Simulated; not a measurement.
# Li6La2Bi4, PBE: a self-consistent calculation at fixed positions

Program: an electronic-structure code (development build), plane waves with its own PAW datasets. The cell is a slab in vacuum. It was generated, and needn't be a real material.

## Input

Lengths are in Å, energies in eV and positions fractional. Keys for the starting density, mixing and convergence are left out.

```yaml
crystal:
  lattice:
    - [9.058055, 0.0, 0.0]
    - [-1.24005, -4.568275, 0.0]
    - [0.0, 0.0, 23.51137914]
  atoms:
    - { symbol: Li, position: [0.545048, 0.009706, 0.48480837] }
    - { symbol: Li, position: [0.744084, 0.610443, 0.63847293] }
    - { symbol: Li, position: [0.677682, 0.584943, 0.38784814] }
    - { symbol: Li, position: [0.928603, 0.147718, 0.533037] }
    - { symbol: Li, position: [0.525092, 0.024335, 0.36152707] }
    - { symbol: Li, position: [0.722801, 0.561196, 0.51228082] }
    - { symbol: La, position: [0.094695, 0.766835, 0.44458516] }
    - { symbol: La, position: [0.352499, 0.395999, 0.5955504] }
    - { symbol: Bi, position: [0.851543, 0.123016, 0.42612549] }
    - { symbol: Bi, position: [0.101, 0.69749, 0.58526171] }
    - { symbol: Bi, position: [0.398783, 0.451549, 0.44497684] }
    - { symbol: Bi, position: [0.601055, 0.027763, 0.5936748] }
kpoints:
  mp_grid: { grid: [2, 4, 1], shift: [0.0, 0.0, 0.0] }
magnetization:
  spin_polarized: false
scf:
  occupations: { method: fermi_dirac, width: 0.0156 }
  lower_state_search: "off"
hamiltonian:
  pseudopotentials: { kind: paw }
  xc: pbe
efield:
  axis: 3
  dipole_correction: true
basis:
  ecutwfc: 420
```

## Result

- Free energy: -63319.6414 eV per cell, -5276.6368 eV per atom (its zero depends on the PAW datasets)
- Energy extrapolated to zero smearing: -63319.6414 eV per cell
- Valence electrons: 100
- k-points at the start of the run: 6
- Spin: not polarised

Electrons near each atom are the smooth valence density's integral over a sphere (radii in Å: Li 1.40, La 1.40, Bi 1.40). The spheres may overlap, only waves up to 11 Å⁻¹ are summed, and the values aren't ionic charges.

| Atom | Electrons |
|---|---|
| Li 1 | 2.78 |
| Li 2 | 2.45 |
| Li 3 | 2.62 |
| Li 4 | 2.68 |
| Li 5 | 2.37 |
| Li 6 | 2.49 |
| La 7 | 8.16 |
| La 8 | 8.20 |
| Bi 9 | 13.03 |
| Bi 10 | 12.98 |
| Bi 11 | 12.94 |
| Bi 12 | 13.03 |

Long-wave Fourier components of the smooth valence density, as its integral over the cell times exp(-iG·r), in electrons:

| h k l | d, Å | Re | Im |
|---|---|---|---|
| 0 0 1 | 23.511 | -86.3 | 5.22 |
| 0 0 2 | 11.756 | 51.4 | -6.43 |
| 1 0 0 | 8.742 | -5.22 | 0.27 |
| 1 0 1 | 8.194 | 7.13 | -2.18 |
| 1 0 -1 | 8.194 | -0.22 | 3.47 |
| 0 0 3 | 7.837 | -10.3 | 1.99 |
| 1 0 2 | 7.015 | -5.39 | 2.11 |
| 1 0 -2 | 7.015 | 6.52 | -7.23 |
| 0 0 4 | 5.878 | -22.1 | 6.52 |
| 1 0 3 | 5.835 | 1.92 | -1.09 |
| 1 0 -3 | 5.835 | -9.81 | 8.47 |
| 1 0 4 | 4.878 | 1.11 | 0.17 |
| 1 0 -4 | 4.878 | 7.50 | -5.59 |
| 0 0 5 | 4.702 | 37.7 | -15.4 |

This state isn't known to be the ground state.
